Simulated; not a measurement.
# N2H12B2, r2SCAN: a self-consistent calculation at fixed positions

Program: an electronic-structure code (development build), plane waves with its own PAW datasets. The cell is strained, with displaced atoms. It was generated, and needn't be a real material.

## Input

Lengths are in Å, energies in eV and positions fractional. Keys for the starting density, mixing and convergence are left out.

```yaml
crystal:
  lattice:
    - [5.282189, -0.012327, 0.042523]
    - [-0.011166, 4.758687, 0.010567]
    - [0.039299, 0.010781, 4.935169]
  atoms:
    - { symbol: "N", position: [0.979572, 0.279662, 0.317276] }
    - { symbol: "N", position: [0.503412, 0.762549, 0.786974] }
    - { symbol: H, position: [0.012727, 0.466246, 0.363352] }
    - { symbol: H, position: [0.500797, 0.545371, 0.850156] }
    - { symbol: H, position: [0.131602, 0.170152, 0.392582] }
    - { symbol: H, position: [0.355429, 0.852542, 0.898683] }
    - { symbol: H, position: [0.859477, 0.148845, 0.39545] }
    - { symbol: H, position: [0.633061, 0.833488, 0.876776] }
    - { symbol: B, position: [0.983704, 0.167119, 0.981801] }
    - { symbol: B, position: [0.497723, 0.818049, 0.519917] }
    - { symbol: H, position: [0.004374, 0.980376, 0.947531] }
    - { symbol: H, position: [0.513626, 0.044282, 0.437375] }
    - { symbol: H, position: [0.179338, 0.271603, 0.870016] }
    - { symbol: H, position: [0.342118, 0.716437, 0.438189] }
    - { symbol: H, position: [0.809998, 0.256444, 0.909736] }
    - { symbol: H, position: [0.703459, 0.71576, 0.39315] }
kpoints:
  mp_grid: { grid: [4, 4, 4], shift: [0.0, 0.5, 0.5] }
magnetization:
  spin_polarized: false
scf:
  occupations: { method: fermi_dirac }
  lower_state_search: "off"
hamiltonian:
  pseudopotentials: { kind: paw }
  xc: r2scan
basis:
  ecutwfc: 500
```

## Result

- Free energy: -1273.5886 eV per cell, -79.5993 eV per atom (its zero depends on the PAW datasets)
- Energy extrapolated to zero smearing: -1273.5886 eV per cell
- Valence electrons: 28
- k-points at the start of the run: 32
- Spin: not polarised

Electrons near each atom are the smooth valence density's integral over a sphere (radii in Å: N 1.02, H 0.66, B 1.15). The spheres may overlap, only waves up to 11 Å⁻¹ are summed, and the values aren't ionic charges.

| Atom | Electrons |
|---|---|
| N 1 | 5.66 |
| N 2 | 5.88 |
| H 3 | 1.11 |
| H 4 | 0.84 |
| H 5 | 0.94 |
| H 6 | 0.91 |
| H 7 | 1.06 |
| H 8 | 1.25 |
| B 9 | 3.92 |
| B 10 | 4.53 |
| H 11 | 1.07 |
| H 12 | 0.84 |
| H 13 | 0.76 |
| H 14 | 0.95 |
| H 15 | 0.91 |
| H 16 | 0.72 |

Long-wave Fourier components of the smooth valence density, as its integral over the cell times exp(-iG·r), in electrons:

| h k l | d, Å | Re | Im |
|---|---|---|---|
| 1 0 0 | 5.282 | -0.04 | 1.02 |
| 0 0 1 | 4.935 | -1.08 | 1.02 |
| 0 1 0 | 4.759 | 2.94 | -0.02 |
| 1 0 1 | 3.635 | 2.42 | -7.84 |
| 1 0 -1 | 3.577 | 1.06 | 7.87 |
| 1 -1 0 | 3.544 | -1.28 | 13.5 |
| 1 1 0 | 3.527 | -0.30 | -13.3 |
| 0 1 1 | 3.433 | -6.05 | 0.09 |
| 0 1 -1 | 3.418 | 7.61 | -2.22 |
| 1 1 1 | 2.889 | 3.32 | 1.27 |
| 1 -1 1 | 2.889 | 1.81 | 0.68 |
| 1 -1 -1 | 2.868 | 3.45 | -2.03 |
| 1 1 -1 | 2.851 | 2.00 | 0.02 |
| 2 0 0 | 2.641 | 8.67 | 0.89 |

This state isn't known to be the ground state.
